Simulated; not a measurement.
# K4Ni2O4, r2SCAN: a self-consistent calculation at fixed positions

Program: an electronic-structure code (development build), plane waves with its own PAW datasets. The cell is strained, with displaced atoms. It was generated, and needn't be a real material.

## Input

Lengths are in Å, energies in eV and positions fractional. Keys for the starting density, mixing and convergence are left out.

```yaml
crystal:
  lattice:
    - [-0.112916, 8.044949, 0.117658]
    - [3.858771, -0.056458, -0.071369]
    - [2.017058, 1.887472, -6.352702]
  atoms:
    - { symbol: K, position: [0.323902, 0.644168, 0.701331] }
    - { symbol: K, position: [0.820168, 0.627064, 0.695615] }
    - { symbol: K, position: [0.178567, 0.379997, 0.309544] }
    - { symbol: K, position: [0.660347, 0.301425, 0.338913] }
    - { symbol: Ni, position: [0.993377, 0.965988, 0.986407] }
    - { symbol: Ni, position: [0.498917, 0.014732, 0.987533] }
    - { symbol: O, position: [0.434374, 0.890395, 0.26392] }
    - { symbol: O, position: [0.927008, 0.891458, 0.256015] }
    - { symbol: O, position: [0.053515, 0.16774, 0.726509] }
    - { symbol: O, position: [0.566016, 0.144075, 0.729564] }
kpoints:
  mp_grid: { grid: [3, 5, 3], shift: [0.5, 0.0, 0.5] }
magnetization:
  spin_polarized: false
scf:
  occupations: { method: fermi_dirac, width: 0.1408 }
  lower_state_search: "off"
hamiltonian:
  pseudopotentials: { kind: paw }
  xc: r2scan
basis:
  ecutwfc: 500
```

## Result

- Free energy: -20135.5592 eV per cell, -2013.5559 eV per atom (its zero depends on the PAW datasets)
- Energy extrapolated to zero smearing: -20135.1829 eV per cell
- Valence electrons: 96
- k-points at the start of the run: 23
- Spin: not polarised

Electrons near each atom are the smooth valence density's integral over a sphere (radii in Å: K 1.40, Ni 1.38, O 0.95). The spheres may overlap, only waves up to 11 Å⁻¹ are summed, and the values aren't ionic charges.

| Atom | Electrons |
|---|---|
| K 1 | 7.86 |
| K 2 | 7.87 |
| K 3 | 7.87 |
| K 4 | 7.88 |
| Ni 5 | 18.62 |
| Ni 6 | 18.67 |
| O 7 | 5.61 |
| O 8 | 5.60 |
| O 9 | 5.68 |
| O 10 | 5.73 |

Long-wave Fourier components of the smooth valence density, as its integral over the cell times exp(-iG·r), in electrons:

| h k l | d, Å | Re | Im |
|---|---|---|---|
| 1 0 0 | 7.729 | -0.93 | 0.92 |
| 0 0 1 | 6.341 | 19.3 | 3.48 |
| 1 0 1 | 5.744 | -0.16 | 0.07 |
| 1 0 -1 | 4.347 | 1.86 | -0.91 |
| 2 0 0 | 3.864 | 30.0 | 1.62 |
| 2 0 1 | 3.801 | 29.8 | 5.39 |
| 0 1 1 | 3.727 | 30.3 | 2.52 |
| 0 1 0 | 3.652 | 28.4 | -0.97 |
| 1 -1 0 | 3.460 | -3.05 | -1.90 |
| 1 1 1 | 3.417 | 2.27 | 4.33 |
| 1 -1 -1 | 3.299 | 0.34 | -3.87 |
| 1 0 2 | 3.268 | -0.71 | 0.10 |
| 0 0 2 | 3.171 | -5.72 | 5.17 |
| 1 1 0 | 3.164 | -0.50 | 7.18 |

This state isn't known to be the ground state.
